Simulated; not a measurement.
# Hg2Se3SSn, r2SCAN: a self-consistent calculation at fixed positions

Program: an electronic-structure code (development build), plane waves with its own PAW datasets. The cell is a crystal's, with a point defect. It was generated, and needn't be a real material.

## Input

Lengths are in Å, energies in eV and positions fractional. Keys for the starting density, mixing and convergence are left out.

```yaml
crystal:
  lattice:
    - [-0.006407, 5.743355, -0.005593]
    - [5.792249, -0.006407, 0.026746]
    - [2.866168, 2.874069, -5.728075]
  atoms:
    - { symbol: Hg, position: [0.537357, 0.505956, 0.969585] }
    - { symbol: Hg, position: [0.253087, 0.745556, 0.50718] }
    - { symbol: Se, position: [0.872074, 0.30603, 0.774982] }
    - { symbol: Se, position: [0.69328, 0.6581, 0.204451] }
    - { symbol: S, position: [0.307207, 0.900148, 0.770863] }
    - { symbol: Se, position: [0.075874, 0.145231, 0.221004] }
    - { symbol: Sn, position: [0.780557, 0.274071, 0.471387] }
kpoints:
  mp_grid: { grid: [4, 4, 3], shift: [0.5, 0.5, 0.5] }
magnetization:
  spin_polarized: false
scf:
  occupations: { method: fermi_dirac }
  lower_state_search: "off"
hamiltonian:
  pseudopotentials: { kind: paw }
  xc: r2scan
basis:
  ecutwfc: 500
```

## Result

- Free energy: -51035.4430 eV per cell, -7290.7776 eV per atom (its zero depends on the PAW datasets)
- Energy extrapolated to zero smearing: -51035.4429 eV per cell
- Valence electrons: 108
- k-points at the start of the run: 24
- Spin: not polarised

Electrons near each atom are the smooth valence density's integral over a sphere (radii in Å: Hg 1.40, Se 1.40, S 1.32, Sn 1.40). The spheres may overlap, only waves up to 11 Å⁻¹ are summed, and the values aren't ionic charges.

| Atom | Electrons |
|---|---|
| Hg 1 | 18.62 |
| Hg 2 | 18.52 |
| Se 3 | 15.10 |
| Se 4 | 15.06 |
| S 5 | 5.16 |
| Se 6 | 15.17 |
| Sn 7 | 12.43 |

Long-wave Fourier components of the smooth valence density, as its integral over the cell times exp(-iG·r), in electrons:

| h k l | d, Å | Re | Im |
|---|---|---|---|
| 0 0 1 | 5.739 | -2.29 | -6.83 |
| 0 1 0 | 5.190 | -19.0 | -3.31 |
| 0 1 1 | 5.152 | -7.52 | -10.7 |
| 1 0 1 | 5.140 | -12.9 | 10.2 |
| 1 0 0 | 5.132 | 0.99 | 10.3 |
| 1 -1 0 | 4.083 | -1.02 | 3.77 |
| 1 1 1 | 4.074 | -17.7 | 5.02 |
| 1 -1 1 | 3.339 | 38.3 | -33.8 |
| 1 1 0 | 3.330 | 35.9 | -40.6 |
| 1 -1 -1 | 3.314 | 38.1 | 27.8 |
| 1 1 2 | 3.314 | 28.7 | 36.5 |
| 0 1 -1 | 3.206 | -18.9 | -0.03 |
| 1 0 2 | 3.187 | -26.2 | -15.1 |
| 1 0 -1 | 3.181 | -13.2 | 13.0 |

This state isn't known to be the ground state.
